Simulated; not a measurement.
# HPd, HSE06: a self-consistent calculation at fixed positions

Program: an electronic-structure code (development build), plane waves with its own PAW datasets. The cell is strained, with displaced atoms. It was generated, and needn't be a real material.

## Input

Lengths are in Å, energies in eV and positions fractional. Keys for the starting density, mixing and convergence are left out.

```yaml
crystal:
  lattice:
    - [0.00114, 1.996021, 2.023358]
    - [2.03391, -0.017209, 2.041706]
    - [2.024406, 2.004866, -0.007705]
  atoms:
    - { symbol: H, position: [0.982447, 0.009957, 0.015246] }
    - { symbol: Pd, position: [0.502557, 0.546268, 0.41349] }
kpoints:
  mp_grid: { grid: [5, 5, 5], shift: [0, 0, 0] }
magnetization:
  spin_polarized: false
scf:
  occupations: { method: fermi_dirac, width: 0.0816 }
hamiltonian:
  pseudopotentials: { kind: paw }
  xc: hse06
basis:
  ecutwfc: 420
```

## Result

The hybrid ran on the mesh above. Its free energy and density were then corrected to a 8×8×8 mesh, by adding the change that a PBE run showed between the two meshes.

- Free energy: -6991.4284 eV per cell, -3495.7142 eV per atom (its zero depends on the PAW datasets)
- Valence electrons: 19
- k-points at the start of the run: 63
- Spin: not polarised

Electrons near each atom are the smooth valence density's integral over a sphere (radii in Å: H 0.66, Pd 1.40). The spheres may overlap, only waves up to 11 Å⁻¹ are summed, and the values aren't ionic charges.

| Atom | Electrons |
|---|---|
| H 1 | 0.62 |
| Pd 2 | 17.57 |

Long-wave Fourier components of the smooth valence density, as the integral over the cell of the density times exp(-iG·r), in electrons:

| h k l | d, Å | Re | Im |
|---|---|---|---|
| 0 1 0 | 2.355 | -8.39 | 2.63 |
| 0 0 1 | 2.341 | -7.38 | -4.82 |
| 1 1 1 | 2.329 | -8.41 | -2.18 |
| 1 0 0 | 2.327 | -8.65 | 0.20 |
| 1 1 0 | 2.036 | 7.66 | -2.28 |
| 0 1 1 | 2.029 | 7.71 | 1.83 |
| 1 0 1 | 2.009 | 6.84 | 3.77 |
| 1 2 1 | 1.441 | 3.98 | -0.23 |
| 0 1 -1 | 1.439 | 2.73 | -2.79 |
| 1 0 -1 | 1.433 | 3.36 | -1.94 |
| 1 -1 0 | 1.430 | 3.77 | 1.04 |
| 1 1 2 | 1.425 | 2.80 | 2.55 |
| 2 1 1 | 1.421 | 3.75 | 0.81 |
| 1 2 0 | 1.232 | -1.76 | 1.27 |

This state isn't known to be the ground state.
